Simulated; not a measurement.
# Ru3Ge2Er, PBE +U: a self-consistent calculation at fixed positions

Program: an electronic-structure code (development build), plane waves with its own PAW datasets. The cell is a known structure type with other elements put in, then strained and with its atoms displaced. It was generated, and needn't be a real material.

## Input

Lengths are in Å, energies in eV and positions fractional. Keys for the starting density, mixing and convergence are left out.

```yaml
crystal:
  lattice:
    - [2.902189, 4.833008, 0.06244]
    - [-2.9496, 4.860381, -0.011543]
    - [0.040037, 0.015902, 3.101171]
  atoms:
    - { symbol: Ru, position: [0.474496, 0.494623, 0.548443], spin: 2.0 }
    - { symbol: Ru, position: [0.488346, 0.016877, 0.529655], spin: -2.0 }
    - { symbol: Ru, position: [0.00062, 0.482144, 0.57479], spin: 2.0 }
    - { symbol: Ge, position: [0.347229, 0.323853, 0.994017], spin: 0.0 }
    - { symbol: Ge, position: [0.651017, 0.678596, 0.010096], spin: 0.0 }
    - { symbol: Er, position: [0.010143, 0.023078, 0.029246], spin: -3.0 }
kpoints:
  mp_grid: { grid: [4, 4, 6], shift: [0.5, 0.0, 0.5] }
magnetization:
  spin_polarized: true
scf:
  occupations: { method: gaussian, width: 0.1859 }
hamiltonian:
  pseudopotentials: { kind: paw }
  xc: pbe
  hubbard:
    projectors: all-electron-ortho-atomic
    sites:
      - { species: Er, l: f, u_eff: 4.58 }
      - { species: Ru, l: d, u_eff: 1.4 }
basis:
  ecutwfc: 420
```

## Result

- Free energy: -38305.8969 eV per cell, -6384.3162 eV per atom (its zero depends on the PAW datasets)
- Energy extrapolated to zero smearing: -38305.8766 eV per cell
- Valence electrons: 98
- k-points at the start of the run: 48
- Spin: collinear
- Total spin moment of the cell: about -3.0 μB

Electrons near each atom are the smooth valence density's integral over a sphere (radii in Å: Ru 1.40, Ge 1.40, Er 1.40). The spheres may overlap, only waves up to 11 Å⁻¹ are summed, and the values aren't ionic charges. The spin moments are the program's own, from other spheres that don't overlap.

| Atom | Electrons | Spin moment, μB |
|---|---|---|
| Ru 1 | 16.14 | 0.00 |
| Ru 2 | 16.01 | 0.00 |
| Ru 3 | 15.81 | 0.00 |
| Ge 4 | 15.36 | 0.00 |
| Ge 5 | 14.27 | 0.00 |
| Er 6 | 19.84 | -2.97 |

Long-wave Fourier components of the smooth valence density, as its integral over the cell times exp(-iG·r), in electrons:

| h k l | d, Å | Re | Im |
|---|---|---|---|
| 0 1 0 | 5.030 | -5.67 | -5.96 |
| 1 0 0 | 4.987 | -8.56 | -4.40 |
| 1 1 0 | 4.846 | -6.82 | -2.20 |
| 0 0 1 | 3.100 | 5.71 | 6.60 |
| 1 -1 0 | 2.925 | 23.4 | 1.98 |
| 1 2 0 | 2.840 | 22.4 | -3.82 |
| 2 1 0 | 2.817 | 23.0 | -7.48 |
| 1 0 1 | 2.666 | 12.6 | -1.46 |
| 0 1 -1 | 2.659 | 11.1 | 7.45 |
| 1 1 1 | 2.624 | 10.5 | -8.79 |
| 0 1 1 | 2.620 | 13.3 | -6.89 |
| 1 0 -1 | 2.601 | 10.0 | 3.53 |
| 1 1 -1 | 2.599 | 13.2 | 1.47 |
| 0 2 0 | 2.515 | 25.2 | -2.78 |

This state isn't known to be the ground state. An open f shell has many self-consistent states, and a run often ends in a higher one.
